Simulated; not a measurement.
# Se2TbK, PBE: a self-consistent calculation at fixed positions

Program: an electronic-structure code (development build), plane waves with its own PAW datasets. The cell is a known structure type with other elements put in, then strained and with its atoms displaced. It was generated, and needn't be a real material.

## Input

Lengths are in Å, energies in eV and positions fractional. Keys for the starting density, mixing and convergence are left out.

```yaml
crystal:
  lattice:
    - [0.029421, 4.117004, -0.050597]
    - [3.537051, -2.03302, -0.028854]
    - [-1.04592, 2.148416, -7.996281]
  atoms:
    - { symbol: Se, position: [0.792981, 0.761637, 0.195205] }
    - { symbol: Se, position: [0.247749, 0.239039, 0.816706] }
    - { symbol: Tb, position: [0.480155, 0.986781, 0.011815] }
    - { symbol: K, position: [0.042511, 0.534617, 0.525019] }
kpoints:
  mp_grid: { grid: [5, 5, 3], shift: [0.0, 0.0, 0.0] }
magnetization:
  spin_polarized: false
scf:
  occupations: { method: fermi_dirac }
  lower_state_search: "off"
hamiltonian:
  pseudopotentials: { kind: paw }
  xc: pbe
basis:
  ecutwfc: 420
```

## Result

- Free energy: -22420.8724 eV per cell, -5605.2181 eV per atom (its zero depends on the PAW datasets)
- Energy extrapolated to zero smearing: -22420.4755 eV per cell
- Valence electrons: 60
- k-points at the start of the run: 38
- Spin: not polarised

Electrons near each atom are the smooth valence density's integral over a sphere (radii in Å: Se 1.40, Tb 1.40, K 1.40). The spheres may overlap, only waves up to 11 Å⁻¹ are summed, and the values aren't ionic charges.

| Atom | Electrons |
|---|---|
| Se 1 | 15.14 |
| Se 2 | 15.12 |
| Tb 3 | 16.93 |
| K 4 | 7.83 |

Long-wave Fourier components of the smooth valence density, as the integral over the cell of the density times exp(-iG·r), in electrons:

| h k l | d, Å | Re | Im |
|---|---|---|---|
| 0 0 1 | 7.984 | 20.7 | -0.45 |
| 0 0 2 | 3.992 | 1.12 | -2.59 |
| 0 1 0 | 3.527 | 9.02 | 2.32 |
| 1 0 0 | 3.524 | -3.91 | -3.59 |
| 1 -1 1 | 3.505 | -0.02 | -1.96 |
| 1 0 1 | 3.467 | 4.89 | -2.14 |
| 1 -1 0 | 3.389 | 5.09 | -3.22 |
| 0 1 -1 | 3.376 | -3.10 | 0.90 |
| 0 1 1 | 3.095 | 38.0 | -2.63 |
| 1 -1 2 | 3.055 | -33.2 | 6.47 |
| 1 0 -1 | 3.026 | -35.5 | -0.01 |
| 1 0 2 | 2.920 | 4.96 | -4.97 |
| 1 -1 -1 | 2.839 | 2.87 | -1.61 |
| 0 1 -2 | 2.812 | -9.41 | 0.97 |

This state isn't known to be the ground state. Spin polarisation was switched off, and a magnetic state may lie much lower.
